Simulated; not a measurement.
# AsSc, PBE: a self-consistent calculation at fixed positions

Program: an electronic-structure code (development build), plane waves with its own PAW datasets. The cell is a known structure type with other elements put in, then strained and with its atoms displaced. It was generated, and needn't be a real material.

## Input

Lengths are in Å, energies in eV and positions fractional. Keys for the starting density, mixing and convergence are left out.

```yaml
crystal:
  lattice:
    - [0.025268, 2.834685, 2.872112]
    - [2.755037, 0.062197, 2.835182]
    - [2.838296, 2.881014, -0.021061]
  atoms:
    - { symbol: As, position: [0.470003, 0.462846, 0.515185] }
    - { symbol: Sc, position: [0.940211, 0.209723, 0.897421] }
kpoints:
  mp_grid: { grid: [6, 6, 5], shift: [0.5, 0.0, 0.0] }
magnetization:
  spin_polarized: false
scf:
  occupations: { method: gaussian, width: 0.0272 }
  lower_state_search: "off"
hamiltonian:
  pseudopotentials: { kind: paw }
  xc: pbe
basis:
  ecutwfc: 420
```

## Result

- Free energy: -6993.4539 eV per cell, -3496.7269 eV per atom (its zero depends on the PAW datasets)
- Energy extrapolated to zero smearing: -6993.4539 eV per cell
- Valence electrons: 26
- k-points at the start of the run: 90
- Spin: not polarised

Electrons near each atom are the smooth valence density's integral over a sphere (radii in Å: As 1.40, Sc 1.40). The spheres may overlap, only waves up to 11 Å⁻¹ are summed, and the values aren't ionic charges.

| Atom | Electrons |
|---|---|
| As 1 | 14.37 |
| Sc 2 | 9.70 |

Long-wave Fourier components of the smooth valence density, as its integral over the cell times exp(-iG·r), in electrons:

| h k l | d, Å | Re | Im |
|---|---|---|---|
| 0 0 1 | 3.320 | -5.33 | 5.16 |
| 1 1 1 | 3.287 | -3.71 | -5.46 |
| 1 0 0 | 3.246 | -4.25 | 0.46 |
| 0 1 0 | 3.190 | -8.67 | -8.96 |
| 1 1 0 | 2.864 | 12.4 | -0.85 |
| 1 0 1 | 2.825 | 12.8 | 6.00 |
| 0 1 1 | 2.782 | 14.1 | -2.36 |
| 1 1 2 | 2.022 | 10.9 | 3.06 |
| 2 1 1 | 2.017 | 10.3 | 3.84 |
| 1 0 -1 | 2.016 | 10.8 | 0.92 |
| 0 1 -1 | 2.005 | 5.16 | -1.51 |
| 1 2 1 | 1.975 | 5.76 | -0.30 |
| 1 -1 0 | 1.945 | 6.42 | 3.62 |
| 1 1 -1 | 1.734 | -5.23 | -6.28 |

This state isn't known to be the ground state.
